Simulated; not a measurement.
# Ge4Pt4Se4, BLYP: a self-consistent calculation at fixed positions

Program: an electronic-structure code (development build), plane waves with its own PAW datasets. The cell is strained, with displaced atoms. It was generated, and needn't be a real material.

## Input

Lengths are in Å, energies in eV and positions fractional. Keys for the starting density, mixing and convergence are left out.

```yaml
crystal:
  lattice:
    - [6.150071, -0.006196, -0.007434]
    - [-0.006255, 6.33048, 0.066645]
    - [-0.007406, 0.065767, 5.928628]
  atoms:
    - { symbol: Ge, position: [0.353825, 0.195851, 0.57972] }
    - { symbol: Ge, position: [0.575202, 0.854863, 0.163562] }
    - { symbol: Ge, position: [0.144944, 0.191566, 0.058387] }
    - { symbol: Ge, position: [0.902728, 0.902538, 0.627527] }
    - { symbol: Pt, position: [0.984762, 0.782785, 0.985084] }
    - { symbol: Pt, position: [0.96478, 0.302754, 0.485728] }
    - { symbol: Pt, position: [0.476338, 0.714934, 0.529102] }
    - { symbol: Pt, position: [0.479423, 0.292918, 0.017247] }
    - { symbol: Se, position: [0.604777, 0.382521, 0.347648] }
    - { symbol: Se, position: [0.416295, 0.654892, 0.917774] }
    - { symbol: Se, position: [0.865536, 0.28348, 0.87628] }
    - { symbol: Se, position: [0.149129, 0.631543, 0.336022] }
kpoints:
  mp_grid: { grid: [3, 3, 3], shift: [0.0, 0.0, 0.5] }
magnetization:
  spin_polarized: false
scf:
  occupations: { method: fermi_dirac }
  lower_state_search: "off"
hamiltonian:
  pseudopotentials: { kind: paw }
  xc: blyp
basis:
  ecutwfc: 420
```

## Result

- Free energy: -89334.6740 eV per cell, -7444.5562 eV per atom (its zero depends on the PAW datasets)
- Energy extrapolated to zero smearing: -89334.6104 eV per cell
- Valence electrons: 192
- k-points at the start of the run: 14
- Spin: not polarised

Electrons near each atom are the smooth valence density's integral over a sphere (radii in Å: Ge 1.40, Pt 1.40, Se 1.40). The spheres may overlap, only waves up to 11 Å⁻¹ are summed, and the values aren't ionic charges.

| Atom | Electrons |
|---|---|
| Ge 1 | 12.87 |
| Ge 2 | 13.18 |
| Ge 3 | 13.57 |
| Ge 4 | 12.92 |
| Pt 5 | 17.03 |
| Pt 6 | 17.19 |
| Pt 7 | 17.23 |
| Pt 8 | 17.56 |
| Se 9 | 15.69 |
| Se 10 | 15.54 |
| Se 11 | 15.52 |
| Se 12 | 15.29 |

Long-wave Fourier components of the smooth valence density, as the integral over the cell of the density times exp(-iG·r), in electrons:

| h k l | d, Å | Re | Im |
|---|---|---|---|
| 0 1 0 | 6.329 | -14.4 | -6.86 |
| 1 0 0 | 6.150 | -6.58 | -5.58 |
| 0 0 1 | 5.928 | 5.63 | -5.80 |
| 1 -1 0 | 4.415 | 8.63 | 12.7 |
| 1 1 0 | 4.407 | 18.8 | -1.84 |
| 0 1 1 | 4.374 | 8.69 | 11.5 |
| 0 1 -1 | 4.281 | 3.45 | -11.4 |
| 1 0 -1 | 4.273 | 4.24 | -12.6 |
| 1 0 1 | 4.263 | -5.56 | 9.16 |
| 1 -1 -1 | 3.570 | 14.2 | -19.9 |
| 1 1 1 | 3.559 | 8.37 | 17.3 |
| 1 1 -1 | 3.514 | -2.92 | 2.58 |
| 1 -1 1 | 3.513 | 2.74 | 1.19 |
| 0 2 0 | 3.165 | -67.9 | 12.7 |

This state isn't known to be the ground state.
